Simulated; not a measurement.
# HgCr2S4, BLYP: a self-consistent calculation at fixed positions

Program: an electronic-structure code (development build), plane waves with its own PAW datasets. The cell is a known structure type with other elements put in, then strained and with its atoms displaced. It was generated, and needn't be a real material.

## Input

Lengths are in Å, energies in eV and positions fractional. Keys for the starting density, mixing and convergence are left out.

```yaml
crystal:
  lattice:
    - [-0.010474, 3.603487, -0.015397]
    - [5.966178, -0.018191, 0.076669]
    - [-2.957688, 1.835599, -5.747587]
  atoms:
    - { symbol: Hg, position: [0.491919, 0.506622, 0.997462] }
    - { symbol: Cr, position: [0.241476, 0.781408, 0.518357] }
    - { symbol: Cr, position: [0.766748, 0.235358, 0.481886] }
    - { symbol: S, position: [0.862848, 0.480656, 0.259354] }
    - { symbol: S, position: [0.136154, 0.523141, 0.74127] }
    - { symbol: S, position: [0.371225, 0.933718, 0.231363] }
    - { symbol: S, position: [0.609202, 0.051219, 0.764521] }
kpoints:
  mp_grid: { grid: [5, 4, 3], shift: [0.5, 0.5, 0.5] }
magnetization:
  spin_polarized: false
scf:
  occupations: { method: fermi_dirac }
  lower_state_search: "off"
hamiltonian:
  pseudopotentials: { kind: paw }
  xc: blyp
basis:
  ecutwfc: 420
```

## Result

- Free energy: -24235.0996 eV per cell, -3462.1571 eV per atom (its zero depends on the PAW datasets)
- Energy extrapolated to zero smearing: -24234.9131 eV per cell
- Valence electrons: 72
- k-points at the start of the run: 30
- Spin: not polarised

Electrons near each atom are the smooth valence density's integral over a sphere (radii in Å: Hg 1.40, Cr 1.40, S 1.32). The spheres may overlap, only waves up to 11 Å⁻¹ are summed, and the values aren't ionic charges.

| Atom | Electrons |
|---|---|
| Hg 1 | 19.03 |
| Cr 2 | 13.27 |
| Cr 3 | 13.20 |
| S 4 | 5.47 |
| S 5 | 5.50 |
| S 6 | 5.51 |
| S 7 | 5.42 |

Long-wave Fourier components of the smooth valence density, as its integral over the cell times exp(-iG·r), in electrons:

| h k l | d, Å | Re | Im |
|---|---|---|---|
| 0 0 1 | 5.701 | -6.68 | 0.30 |
| 0 1 -1 | 5.303 | -18.2 | 0.90 |
| 0 1 0 | 5.270 | -13.8 | 1.03 |
| 1 0 1 | 3.444 | -13.2 | -1.29 |
| 1 0 0 | 3.427 | -12.5 | -1.01 |
| 0 1 -2 | 3.216 | -14.7 | 0.89 |
| 0 1 1 | 3.195 | -15.8 | 0.76 |
| 1 -1 1 | 3.093 | 25.6 | 1.76 |
| 1 1 0 | 3.076 | 26.2 | -1.63 |
| 0 2 -1 | 2.983 | 25.9 | -3.39 |
| 0 0 2 | 2.851 | 20.0 | 0.24 |
| 1 -1 2 | 2.731 | 1.23 | 1.17 |
| 1 1 1 | 2.711 | -13.3 | 1.21 |
| 1 -1 0 | 2.706 | -12.9 | 0.49 |

This state isn't known to be the ground state.
